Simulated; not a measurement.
# Cd2Na2Sb2, a composed functional: a self-consistent calculation at fixed positions

Program: an electronic-structure code (development build), plane waves with its own PAW datasets. The cell is a known structure type with other elements put in, at an estimated volume. It was generated, and needn't be a real material.

## Input

Lengths are in Å, energies in eV and positions fractional. Keys for the starting density, mixing and convergence are left out.

```yaml
crystal:
  lattice:
    - [4.718057, 0.0, 0.0]
    - [0.0, 4.718057, 0.0]
    - [0.0, 0.0, 7.959065]
  atoms:
    - { symbol: Cd, position: [0.75, 0.25, 0.5] }
    - { symbol: Cd, position: [0.25, 0.75, 0.5] }
    - { symbol: Na, position: [0.25, 0.25, 0.153] }
    - { symbol: Na, position: [0.75, 0.75, 0.847] }
    - { symbol: Sb, position: [0.25, 0.25, 0.721] }
    - { symbol: Sb, position: [0.75, 0.75, 0.279] }
kpoints:
  mp_grid: { grid: [4, 4, 3], shift: [0.5, 0.5, 0.0] }
magnetization:
  spin_polarized: false
scf:
  occupations: { method: fermi_dirac }
  lower_state_search: "off"
hamiltonian:
  pseudopotentials: { kind: paw }
  xc: { exchange: r2scan, correlation: pbesol }
basis:
  ecutwfc: 500
```

## Result

- Free energy: -32554.4455 eV per cell, -5425.7409 eV per atom (its zero depends on the PAW datasets)
- Energy extrapolated to zero smearing: -32554.4455 eV per cell
- Valence electrons: 88
- k-points at the start of the run: 6
- Spin: not polarised

Electrons near each atom are the smooth valence density's integral over a sphere (radii in Å: Cd 1.40, Na 1.40, Sb 1.40). The spheres may overlap, only waves up to 11 Å⁻¹ are summed, and the values aren't ionic charges.

| Atom | Electrons |
|---|---|
| Cd 1 | 18.69 |
| Cd 2 | 18.69 |
| Na 3 | 8.14 |
| Na 4 | 8.14 |
| Sb 5 | 13.17 |
| Sb 6 | 13.17 |

Long-wave Fourier components of the smooth valence density, as the integral over the cell of the density times exp(-iG·r), in electrons:

| h k l | d, Å | Re | Im |
|---|---|---|---|
| 0 0 1 | 7.959 | -32.8 | 0.00 |
| 0 1 1 | 4.059 | 9.73 | 0.00 |
| 0 1 -1 | 4.059 | -9.73 | 0.00 |
| 1 0 1 | 4.059 | 9.73 | 0.00 |
| 1 0 -1 | 4.059 | -9.73 | 0.00 |
| 0 0 2 | 3.979 | 5.84 | 0.00 |
| 1 1 0 | 3.336 | -4.40 | 0.00 |
| 1 -1 0 | 3.336 | 4.40 | 0.00 |
| 1 1 1 | 3.077 | -31.8 | 0.00 |
| 1 1 -1 | 3.077 | -31.8 | 0.00 |
| 1 -1 1 | 3.077 | 31.8 | 0.00 |
| 1 -1 -1 | 3.077 | 31.8 | 0.00 |
| 0 1 2 | 3.042 | -18.9 | 0.00 |
| 0 1 -2 | 3.042 | 18.9 | 0.00 |

This state isn't known to be the ground state.
